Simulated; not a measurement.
# Bi5Cl2O4N, PBE: a self-consistent calculation at fixed positions

Program: an electronic-structure code (development build), plane waves with its own PAW datasets. The cell is a crystal's, with a point defect. It was generated, and needn't be a real material.

## Input

Lengths are in Å, energies in eV and positions fractional. Keys for the starting density, mixing and convergence are left out.

```yaml
crystal:
  lattice:
    - [-0.019714, 4.303084, 0.007842]
    - [4.271661, -0.019714, 0.004579]
    - [2.112623, 2.11882, -12.597022]
  atoms:
    - { symbol: Bi, position: [0.616553, 0.614731, 0.82086] }
    - { symbol: Bi, position: [0.439679, 0.412442, 0.156945] }
    - { symbol: Bi, position: [0.01831, 0.990661, 0.997262] }
    - { symbol: Bi, position: [0.148389, 0.165129, 0.670882] }
    - { symbol: Bi, position: [0.818959, 0.832492, 0.339228] }
    - { symbol: Cl, position: [0.749281, 0.727344, 0.575164] }
    - { symbol: Cl, position: [0.299454, 0.286147, 0.411416] }
    - { symbol: O, position: [0.453943, 0.51899, 0.995196] }
    - { symbol: O, position: [0.574976, 0.078075, 0.826513] }
    - { symbol: O, position: [0.07267, 0.645124, 0.810904] }
    - { symbol: "N", position: [0.40891, 0.931385, 0.191051] }
    - { symbol: O, position: [0.918921, 0.405326, 0.176906] }
kpoints:
  mp_grid: { grid: [4, 4, 2], shift: [0.0, 0.5, 0.5] }
magnetization:
  spin_polarized: false
scf:
  occupations: { method: fermi_dirac }
  lower_state_search: "off"
hamiltonian:
  pseudopotentials: { kind: paw }
  xc: pbe
basis:
  ecutwfc: 420
```

## Result

- Free energy: -66786.9960 eV per cell, -5565.5830 eV per atom (its zero depends on the PAW datasets)
- Energy extrapolated to zero smearing: -66786.8874 eV per cell
- Valence electrons: 118
- k-points at the start of the run: 16
- Spin: not polarised

Electrons near each atom are the smooth valence density's integral over a sphere (radii in Å: Bi 1.40, Cl 1.28, O 0.95, N 1.02). The spheres may overlap, only waves up to 11 Å⁻¹ are summed, and the values aren't ionic charges.

| Atom | Electrons |
|---|---|
| Bi 1 | 13.21 |
| Bi 2 | 13.11 |
| Bi 3 | 12.51 |
| Bi 4 | 12.52 |
| Bi 5 | 12.47 |
| Cl 6 | 6.16 |
| Cl 7 | 6.15 |
| O 8 | 5.63 |
| O 9 | 5.65 |
| O 10 | 5.67 |
| N 11 | 4.69 |
| O 12 | 5.61 |

Long-wave Fourier components of the smooth valence density, as its integral over the cell times exp(-iG·r), in electrons:

| h k l | d, Å | Re | Im |
|---|---|---|---|
| 0 0 1 | 12.603 | 17.5 | 2.22 |
| 0 0 2 | 6.302 | -14.9 | 1.21 |
| 1 0 0 | 4.244 | -2.02 | 2.11 |
| 1 0 1 | 4.239 | -5.61 | 0.23 |
| 0 1 0 | 4.213 | -1.98 | 3.26 |
| 0 1 1 | 4.210 | -8.95 | 2.49 |
| 0 0 3 | 4.201 | -3.32 | -5.24 |
| 1 0 -1 | 3.836 | -7.90 | -5.26 |
| 1 0 2 | 3.824 | -8.32 | -5.20 |
| 0 1 -1 | 3.811 | -3.57 | -2.07 |
| 0 1 2 | 3.804 | -12.0 | 3.77 |
| 1 0 -2 | 3.279 | 18.5 | -1.88 |
| 1 0 3 | 3.267 | 18.9 | -4.01 |
| 0 1 -2 | 3.262 | 21.9 | -4.07 |

This state isn't known to be the ground state.
